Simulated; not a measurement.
# Ca7N2Tl3, a composed functional: a self-consistent calculation at fixed positions

Program: an electronic-structure code (development build), plane waves with its own PAW datasets. The cell is strained, with displaced atoms. It was generated, and needn't be a real material.

## Input

Lengths are in Å, energies in eV and positions fractional. Keys for the starting density, mixing and convergence are left out.

```yaml
crystal:
  lattice:
    - [4.964021, -0.043928, -0.019279]
    - [2.592996, -12.530647, 0.004797]
    - [0.0192, 0.005691, -4.983986]
  atoms:
    - { symbol: Ca, position: [0.005741, 0.995362, 0.034941] }
    - { symbol: "N", position: [0.068117, 0.790867, 0.997273] }
    - { symbol: "N", position: [0.887958, 0.204563, 0.001141] }
    - { symbol: Ca, position: [0.407233, 0.186419, 0.000707] }
    - { symbol: Ca, position: [0.622508, 0.798863, 0.999315] }
    - { symbol: Ca, position: [0.190403, 0.609789, 0.01234] }
    - { symbol: Ca, position: [0.822647, 0.400291, 0.009548] }
    - { symbol: Tl, position: [0.271684, 0.42072, 0.501092] }
    - { symbol: Tl, position: [0.693113, 0.590403, 0.484327] }
    - { symbol: Tl, position: [0.514063, 0.007505, 0.504462] }
    - { symbol: Ca, position: [0.082238, 0.807994, 0.514691] }
    - { symbol: Ca, position: [0.915988, 0.195497, 0.481661] }
kpoints:
  mp_grid: { grid: [4, 2, 4], shift: [0.5, 0.0, 0.0] }
magnetization:
  spin_polarized: false
scf:
  occupations: { method: fermi_dirac }
  lower_state_search: "off"
hamiltonian:
  pseudopotentials: { kind: paw }
  xc: { exchange: { rpbe: 0.8, slater: 0.2 }, correlation: lyp }
basis:
  ecutwfc: 420
```

## Result

- Free energy: -47517.2494 eV per cell, -3959.7708 eV per atom (its zero depends on the PAW datasets)
- Energy extrapolated to zero smearing: -47517.1318 eV per cell
- Valence electrons: 119
- k-points at the start of the run: 16
- Spin: not polarised

Electrons near each atom are the smooth valence density's integral over a sphere (radii in Å: Ca 1.40, N 1.02, Tl 1.40). The spheres may overlap, only waves up to 11 Å⁻¹ are summed, and the values aren't ionic charges.

| Atom | Electrons |
|---|---|
| Ca 1 | 8.47 |
| N 2 | 4.77 |
| N 3 | 4.70 |
| Ca 4 | 8.50 |
| Ca 5 | 8.59 |
| Ca 6 | 8.54 |
| Ca 7 | 8.45 |
| Tl 8 | 11.33 |
| Tl 9 | 11.34 |
| Tl 10 | 11.39 |
| Ca 11 | 8.50 |
| Ca 12 | 8.50 |

Long-wave Fourier components of the smooth valence density, as its integral over the cell times exp(-iG·r), in electrons:

| h k l | d, Å | Re | Im |
|---|---|---|---|
| 0 1 0 | 12.507 | 1.32 | 1.19 |
| 0 2 0 | 6.254 | 0.72 | -2.74 |
| 0 0 1 | 4.984 | 1.75 | -3.51 |
| 1 1 0 | 4.885 | 0.92 | 2.23 |
| 1 0 0 | 4.852 | 7.79 | 2.09 |
| 0 1 -1 | 4.634 | 5.87 | 0.62 |
| 0 1 1 | 4.626 | 4.06 | 0.99 |
| 1 2 0 | 4.299 | -5.58 | 2.99 |
| 1 -1 0 | 4.232 | -2.19 | 0.99 |
| 0 3 0 | 4.169 | -8.70 | -2.83 |
| 0 2 -1 | 3.902 | -12.8 | 1.85 |
| 0 2 1 | 3.893 | -16.5 | -1.53 |
| 1 3 0 | 3.555 | -13.0 | -0.17 |
| 1 1 1 | 3.501 | 5.49 | -1.30 |

This state isn't known to be the ground state.
